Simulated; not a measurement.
# EuCo2Sb2, PBE +U: a self-consistent calculation at fixed positions

Program: an electronic-structure code (development build), plane waves with its own PAW datasets. The cell is a known structure type with other elements put in, then strained and with its atoms displaced. It was generated, and needn't be a real material.

## Input

Lengths are in Å, energies in eV and positions fractional. Keys for the starting density, mixing and convergence are left out.

```yaml
crystal:
  lattice:
    - [0.070918, 3.961231, 0.008515]
    - [3.986488, 0.070918, 0.05108]
    - [1.953871, 2.003599, -5.712144]
  atoms:
    - { symbol: Eu, position: [0.92084, 0.989044, 0.045994] }
    - { symbol: Co, position: [0.722307, 0.278539, 0.509307] }
    - { symbol: Co, position: [0.284673, 0.715656, 0.544454] }
    - { symbol: Sb, position: [0.27936, 0.299327, 0.34597] }
    - { symbol: Sb, position: [0.726758, 0.643931, 0.709993] }
kpoints:
  mp_grid: { grid: [5, 5, 3], shift: [0.5, 0.0, 0.5] }
magnetization:
  spin_polarized: true
scf:
  occupations: { method: fermi_dirac }
hamiltonian:
  pseudopotentials: { kind: paw }
  xc: pbe
  hubbard:
    projectors: all-electron-ortho-atomic
    sites: [{ species: Eu, l: f, u_eff: 5.24 }]
basis:
  ecutwfc: 420
```

## Result

- Free energy: -31985.6070 eV per cell, -6397.1214 eV per atom (its zero depends on the PAW datasets)
- Energy extrapolated to zero smearing: -31985.5380 eV per cell
- Valence electrons: 81
- k-points at the start of the run: 38
- Spin: collinear
- Total spin moment of the cell: about 7.3 μB

Electrons near each atom are the smooth valence density's integral over a sphere (radii in Å: Eu 1.40, Co 1.39, Sb 1.40). The spheres may overlap, only waves up to 11 Å⁻¹ are summed, and the values aren't ionic charges. The spin moments are the program's own, from other spheres that don't overlap.

| Atom | Electrons | Spin moment, μB |
|---|---|---|
| Eu 1 | 14.95 | 6.91 |
| Co 2 | 17.78 | 0.05 |
| Co 3 | 17.76 | 0.07 |
| Sb 4 | 13.89 | -0.01 |
| Sb 5 | 13.91 | -0.01 |

Eigenvalues of the Hubbard occupation matrices (spin up; spin down):

- Eu 1 4f: 0.98 0.99 0.99 0.99 0.99 0.99 0.99; 0.00 0.00 0.00 0.00 0.00 0.00 0.00

Long-wave Fourier components of the smooth valence density, as its integral over the cell times exp(-iG·r), in electrons:

| h k l | d, Å | Re | Im |
|---|---|---|---|
| 0 0 1 | 5.740 | -27.3 | 3.00 |
| 0 1 0 | 3.794 | -3.64 | -1.06 |
| 1 0 0 | 3.747 | 1.29 | 5.75 |
| 1 0 1 | 3.739 | 2.63 | 4.17 |
| 0 1 1 | 3.734 | 0.94 | -2.93 |
| 0 0 2 | 2.870 | 20.0 | -9.21 |
| 1 1 1 | 2.860 | -0.20 | 6.59 |
| 0 1 -1 | 2.796 | 31.5 | 10.4 |
| 1 -1 0 | 2.760 | 1.19 | 1.56 |
| 1 0 -1 | 2.757 | 24.1 | 9.19 |
| 1 0 2 | 2.747 | 12.9 | -2.34 |
| 0 1 2 | 2.725 | 24.0 | -7.26 |
| 1 1 0 | 2.581 | 18.3 | 2.47 |
| 1 1 2 | 2.538 | 30.5 | -7.85 |

This state isn't known to be the ground state.
